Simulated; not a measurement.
# Ge2I4, PBE: a self-consistent calculation at fixed positions

Program: an electronic-structure code (development build), plane waves with its own PAW datasets. The cell is disordered. It was generated, and needn't be a real material.

## Input

Lengths are in Å, energies in eV and positions fractional. Keys for the starting density, mixing and convergence are left out.

```yaml
crystal:
  lattice:
    - [5.986004, 0.128298, 0.489899]
    - [-1.253977, 5.343708, 0.651404]
    - [-0.207948, -0.256862, 6.239367]
  atoms:
    - { symbol: Ge, position: [0.613665, 0.258486, 0.999239] }
    - { symbol: Ge, position: [0.326052, 0.228428, 0.591977] }
    - { symbol: I, position: [0.86859, 0.426261, 0.511573] }
    - { symbol: I, position: [0.490749, 0.703672, 0.25186] }
    - { symbol: I, position: [0.550344, 0.771901, 0.74511] }
    - { symbol: I, position: [0.059187, 0.018337, 0.053893] }
kpoints:
  mp_grid: { grid: [3, 4, 3], shift: [0.0, 0.5, 0.5] }
magnetization:
  spin_polarized: false
scf:
  occupations: { method: fermi_dirac }
  lower_state_search: "off"
hamiltonian:
  pseudopotentials: { kind: paw }
  xc: pbe
basis:
  ecutwfc: 420
```

## Result

- Free energy: -38640.1853 eV per cell, -6440.0309 eV per atom (its zero depends on the PAW datasets)
- Energy extrapolated to zero smearing: -38640.1271 eV per cell
- Valence electrons: 96
- k-points at the start of the run: 18
- Spin: not polarised

Electrons near each atom are the smooth valence density's integral over a sphere (radii in Å: Ge 1.40, I 1.40). The spheres may overlap, only waves up to 11 Å⁻¹ are summed, and the values aren't ionic charges.

| Atom | Electrons |
|---|---|
| Ge 1 | 12.31 |
| Ge 2 | 12.31 |
| I 3 | 15.06 |
| I 4 | 15.05 |
| I 5 | 15.05 |
| I 6 | 15.03 |

Long-wave Fourier components of the smooth valence density, as its integral over the cell times exp(-iG·r), in electrons:

| h k l | d, Å | Re | Im |
|---|---|---|---|
| 0 0 1 | 6.212 | 0.60 | 3.00 |
| 1 0 0 | 5.878 | -19.7 | 6.21 |
| 0 1 0 | 5.395 | 0.26 | -4.37 |
| 1 -1 0 | 4.444 | 8.04 | 2.13 |
| 1 0 1 | 4.417 | -2.65 | -4.08 |
| 0 1 1 | 4.284 | 27.3 | 3.14 |
| 1 0 -1 | 4.136 | 0.49 | 7.18 |
| 0 1 -1 | 3.891 | 15.1 | 0.60 |
| 1 -1 -1 | 3.667 | 5.38 | -1.81 |
| 1 1 0 | 3.628 | 3.39 | -27.0 |
| 1 -1 1 | 3.564 | 10.3 | -2.91 |
| 1 1 1 | 3.288 | 23.7 | -6.59 |
| 0 0 2 | 3.106 | 11.1 | -17.2 |
| 1 1 -1 | 2.998 | 28.6 | 25.7 |

This state isn't known to be the ground state.
